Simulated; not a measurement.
# LuAg5, r2SCAN: a self-consistent calculation at fixed positions

Program: an electronic-structure code (development build), plane waves with its own PAW datasets. The cell is a known structure type with other elements put in, then strained and with its atoms displaced. It was generated, and needn't be a real material.

## Input

Lengths are in Å, energies in eV and positions fractional. Keys for the starting density, mixing and convergence are left out.

```yaml
crystal:
  lattice:
    - [-0.083535, 4.053021, 4.023763]
    - [3.886791, -0.012601, 3.95283]
    - [3.882114, 3.97741, -0.007924]
  atoms:
    - { symbol: Lu, position: [0.022539, 0.066468, 0.96566] }
    - { symbol: Ag, position: [0.595678, 0.621663, 0.619453] }
    - { symbol: Ag, position: [0.178895, 0.627798, 0.600697] }
    - { symbol: Ag, position: [0.598025, 0.563709, 0.1588] }
    - { symbol: Ag, position: [0.68285, 0.15191, 0.533077] }
    - { symbol: Ag, position: [0.210887, 0.251047, 0.23008] }
kpoints:
  mp_grid: { grid: [4, 4, 4], shift: [0.0, 0.5, 0.0] }
magnetization:
  spin_polarized: false
scf:
  occupations: { method: fermi_dirac, width: 0.0195 }
  lower_state_search: "off"
hamiltonian:
  pseudopotentials: { kind: paw }
  xc: r2scan
basis:
  ecutwfc: 500
```

## Result

- Free energy: -52761.5007 eV per cell, -8793.5834 eV per atom (its zero depends on the PAW datasets)
- Energy extrapolated to zero smearing: -52761.4983 eV per cell
- Valence electrons: 120
- k-points at the start of the run: 32
- Spin: not polarised

Electrons near each atom are the smooth valence density's integral over a sphere (radii in Å: Lu 1.40, Ag 1.40). The spheres may overlap, only waves up to 11 Å⁻¹ are summed, and the values aren't ionic charges.

| Atom | Electrons |
|---|---|
| Lu 1 | 22.66 |
| Ag 2 | 18.20 |
| Ag 3 | 18.26 |
| Ag 4 | 18.41 |
| Ag 5 | 18.37 |
| Ag 6 | 17.97 |

Long-wave Fourier components of the smooth valence density, as its integral over the cell times exp(-iG·r), in electrons:

| h k l | d, Å | Re | Im |
|---|---|---|---|
| 1 0 0 | 4.684 | -1.29 | -0.02 |
| 0 1 0 | 4.574 | -9.03 | -8.63 |
| 0 0 1 | 4.567 | -9.04 | -1.16 |
| 1 1 1 | 4.553 | -8.61 | -13.3 |
| 1 0 1 | 4.020 | 15.5 | -3.58 |
| 1 1 0 | 3.991 | 25.8 | -14.5 |
| 0 1 1 | 3.925 | -1.36 | -7.01 |
| 2 1 1 | 2.855 | 25.2 | 2.64 |
| 1 -1 0 | 2.840 | 28.0 | 13.1 |
| 1 0 -1 | 2.826 | 24.6 | -11.1 |
| 0 1 -1 | 2.811 | 30.3 | -12.1 |
| 1 1 2 | 2.778 | 24.9 | 5.08 |
| 1 2 1 | 2.771 | 20.1 | -3.37 |
| 2 0 1 | 2.447 | 25.0 | 18.1 |

This state isn't known to be the ground state.
